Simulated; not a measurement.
# TiNaS2, PBE0: a self-consistent calculation at fixed positions

Program: an electronic-structure code (development build), plane waves with its own PAW datasets. The cell is strained, with displaced atoms. It was generated, and needn't be a real material.

## Input

Lengths are in Å, energies in eV and positions fractional. Keys for the starting density, mixing and convergence are left out.

```yaml
crystal:
  lattice:
    - [1.686054, 2.980073, -0.018828]
    - [-1.766167, 3.026326, -0.043287]
    - [-1.691094, 0.953271, 6.538922]
  atoms:
    - { symbol: Ti, position: [0.004607, 0.012416, 0.994233], spin: 1.0 }
    - { symbol: Na, position: [0.518574, 0.994446, 0.496809] }
    - { symbol: S, position: [0.246029, 0.440075, 0.814866] }
    - { symbol: S, position: [0.704941, 0.563541, 0.175299] }
kpoints:
  mp_grid: { grid: [6, 6, 3], shift: [0, 0, 0] }
magnetization:
  spin_polarized: true
scf:
  occupations: { method: methfessel_paxton, width: 0.1548 }
hamiltonian:
  pseudopotentials: { kind: paw }
  xc: pbe0
basis:
  ecutwfc: 420
```

## Result

- Free energy: -5796.4072 eV per cell, -1449.1018 eV per atom (its zero depends on the PAW datasets)
- Energy extrapolated to zero smearing: -5796.4072 eV per cell
- Valence electrons: 33
- k-points at the start of the run: 56
- Spin: collinear
- Total spin moment of the cell: about 1.0 μB

Electrons near each atom are the smooth valence density's integral over a sphere (radii in Å: Ti 1.40, Na 1.40, S 1.32). The spheres may overlap, only waves up to 11 Å⁻¹ are summed, and the values aren't ionic charges. The spin moments are the program's own, from other spheres that don't overlap.

| Atom | Electrons | Spin moment, μB |
|---|---|---|
| Ti 1 | 11.56 | 0.66 |
| Na 2 | 8.29 | 0.01 |
| S 3 | 5.70 | 0.00 |
| S 4 | 5.69 | 0.00 |

Long-wave Fourier components of the smooth valence density, as its integral over the cell times exp(-iG·r), in electrons:

| h k l | d, Å | Re | Im |
|---|---|---|---|
| 0 0 1 | 6.560 | 6.69 | 0.35 |
| 0 0 2 | 3.280 | 10.5 | 0.58 |
| 0 1 1 | 2.981 | 0.40 | -0.68 |
| 1 1 0 | 2.977 | -0.74 | -0.45 |
| 1 0 0 | 2.926 | -0.03 | 0.45 |
| 0 1 0 | 2.912 | 8.92 | -0.28 |
| 1 1 1 | 2.855 | 8.72 | -1.79 |
| 1 0 -1 | 2.832 | 8.80 | -1.95 |
| 1 1 -1 | 2.587 | 15.6 | -1.21 |
| 0 1 2 | 2.552 | 15.9 | 0.60 |
| 1 0 1 | 2.537 | 15.6 | 0.04 |
| 0 1 -1 | 2.426 | -2.58 | -0.68 |
| 1 1 2 | 2.363 | -1.90 | -0.35 |
| 1 0 -2 | 2.363 | -2.20 | 0.12 |

This state isn't known to be the ground state. A hybrid can settle in a wrong state on a partly filled d or f shell, so these values are doubtful.
